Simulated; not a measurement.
# ErYC2I2, PBEsol: a self-consistent calculation at fixed positions

Program: an electronic-structure code (development build), plane waves with its own PAW datasets. The cell is a crystal's, with a point defect. It was generated, and needn't be a real material.

## Input

Lengths are in Å, energies in eV and positions fractional. Keys for the starting density, mixing and convergence are left out.

```yaml
crystal:
  lattice:
    - [-0.008678, 3.786071, 0.02816]
    - [3.569777, -1.901088, -0.012698]
    - [0.534031, -0.076952, -10.297171]
  atoms:
    - { symbol: Er, position: [0.145132, 0.294079, 0.863828] }
    - { symbol: "Y", position: [0.849972, 0.704567, 0.135544] }
    - { symbol: C, position: [0.424359, 0.841216, 0.970004] }
    - { symbol: C, position: [0.570033, 0.148189, 0.029876] }
    - { symbol: I, position: [0.166063, 0.339602, 0.333074] }
    - { symbol: I, position: [0.829493, 0.661669, 0.665862] }
kpoints:
  mp_grid: { grid: [5, 5, 2], shift: [0.0, 0.0, 0.0] }
magnetization:
  spin_polarized: false
scf:
  occupations: { method: methfessel_paxton, width: 0.0493 }
  lower_state_search: "off"
hamiltonian:
  pseudopotentials: { kind: paw }
  xc: pbesol
basis:
  ecutwfc: 420
```

## Result

- Free energy: -31130.3698 eV per cell, -5188.3950 eV per atom (its zero depends on the PAW datasets)
- Energy extrapolated to zero smearing: -31130.3704 eV per cell
- Valence electrons: 75
- k-points at the start of the run: 26
- Spin: not polarised

Electrons near each atom are the smooth valence density's integral over a sphere (radii in Å: Er 1.40, Y 1.40, C 1.06, I 1.40). The spheres may overlap, only waves up to 11 Å⁻¹ are summed, and the values aren't ionic charges.

| Atom | Electrons |
|---|---|
| Er 1 | 20.13 |
| Y 2 | 8.98 |
| C 3 | 4.30 |
| C 4 | 4.31 |
| I 5 | 15.17 |
| I 6 | 15.16 |

Long-wave Fourier components of the smooth valence density, as its integral over the cell times exp(-iG·r), in electrons:

| h k l | d, Å | Re | Im |
|---|---|---|---|
| 0 0 1 | 10.296 | 11.8 | 8.21 |
| 0 0 2 | 5.148 | -11.2 | 10.2 |
| 0 1 0 | 3.561 | -15.4 | -9.30 |
| 0 0 3 | 3.432 | 8.89 | 5.48 |
| 0 1 1 | 3.420 | 3.22 | -8.02 |
| 1 -1 0 | 3.348 | 18.8 | 8.11 |
| 1 0 0 | 3.337 | 19.1 | -7.44 |
| 0 1 -1 | 3.313 | 6.33 | -4.17 |
| 1 -1 -1 | 3.219 | -4.50 | 0.62 |
| 1 0 1 | 3.185 | -4.59 | -0.78 |
| 1 0 -1 | 3.165 | 1.72 | -9.31 |
| 1 -1 1 | 3.150 | 1.88 | 9.53 |
| 0 1 2 | 3.002 | 40.6 | -1.10 |
| 0 1 -2 | 2.861 | -22.8 | 3.92 |

This state isn't known to be the ground state.
